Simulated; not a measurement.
# Ce2SbInO8, PBE: a self-consistent calculation at fixed positions

Program: an electronic-structure code (development build), plane waves with its own PAW datasets. The cell is a crystal's, with a point defect. It was generated, and needn't be a real material.

## Input

Lengths are in Å, energies in eV and positions fractional. Keys for the starting density, mixing and convergence are left out.

```yaml
crystal:
  lattice:
    - [-3.689592, 3.54444, 3.17402]
    - [3.685702, -3.624181, 3.260648]
    - [3.719389, 3.653978, -3.265091]
  atoms:
    - { symbol: Ce, position: [0.886385, 0.140314, 0.774554] }
    - { symbol: Ce, position: [0.133811, 0.884831, 0.243082] }
    - { symbol: Sb, position: [0.635002, 0.378413, 0.250627] }
    - { symbol: In, position: [0.382114, 0.632111, 0.72946] }
    - { symbol: O, position: [0.294238, 0.224072, 0.113044] }
    - { symbol: O, position: [0.228904, 0.65332, 0.939377] }
    - { symbol: O, position: [0.656834, 0.206258, 0.434341] }
    - { symbol: O, position: [0.211758, 0.299276, 0.573487] }
    - { symbol: O, position: [0.706751, 0.782918, 0.92425] }
    - { symbol: O, position: [0.816244, 0.731862, 0.426057] }
    - { symbol: O, position: [0.368552, 0.794232, 0.570234] }
    - { symbol: O, position: [0.774031, 0.369561, 0.073484] }
kpoints:
  mp_grid: { grid: [4, 4, 4], shift: [0.0, 0.0, 0.0] }
magnetization:
  spin_polarized: false
scf:
  occupations: { method: fermi_dirac }
  lower_state_search: "off"
hamiltonian:
  pseudopotentials: { kind: paw }
  xc: pbe
basis:
  ecutwfc: 420
```

## Result

- Free energy: -29760.9082 eV per cell, -2480.0757 eV per atom (its zero depends on the PAW datasets)
- Energy extrapolated to zero smearing: -29760.8253 eV per cell
- Valence electrons: 100
- k-points at the start of the run: 36
- Spin: not polarised

Electrons near each atom are the smooth valence density's integral over a sphere (radii in Å: Ce 1.40, Sb 1.40, In 1.40, O 0.95). The spheres may overlap, only waves up to 11 Å⁻¹ are summed, and the values aren't ionic charges.

| Atom | Electrons |
|---|---|
| Ce 1 | 9.16 |
| Ce 2 | 9.25 |
| Sb 3 | 16.71 |
| In 4 | 15.67 |
| O 5 | 6.04 |
| O 6 | 5.75 |
| O 7 | 5.86 |
| O 8 | 5.92 |
| O 9 | 5.99 |
| O 10 | 5.87 |
| O 11 | 6.01 |
| O 12 | 6.11 |

Long-wave Fourier components of the smooth valence density, as its integral over the cell times exp(-iG·r), in electrons:

| h k l | d, Å | Re | Im |
|---|---|---|---|
| 0 0 1 | 5.182 | -0.59 | -3.07 |
| 1 -1 0 | 5.140 | -0.94 | -1.00 |
| 1 0 -1 | 4.859 | -7.17 | 1.34 |
| 0 1 -1 | 4.857 | 9.83 | -1.02 |
| 0 1 0 | 4.854 | -8.39 | -0.61 |
| 1 0 0 | 4.738 | -8.55 | 1.32 |
| 1 -1 -1 | 3.703 | 39.5 | -0.55 |
| 1 -1 1 | 3.598 | -38.2 | -1.66 |
| 1 1 -1 | 3.217 | -0.18 | -0.56 |
| 1 0 -2 | 2.954 | 18.8 | -2.92 |
| 1 -2 0 | 2.936 | 14.0 | 1.08 |
| 0 1 -2 | 2.926 | 13.4 | 0.39 |
| 0 1 1 | 2.924 | -15.6 | 0.64 |
| 2 -1 -1 | 2.911 | -14.5 | 4.35 |

This state isn't known to be the ground state.
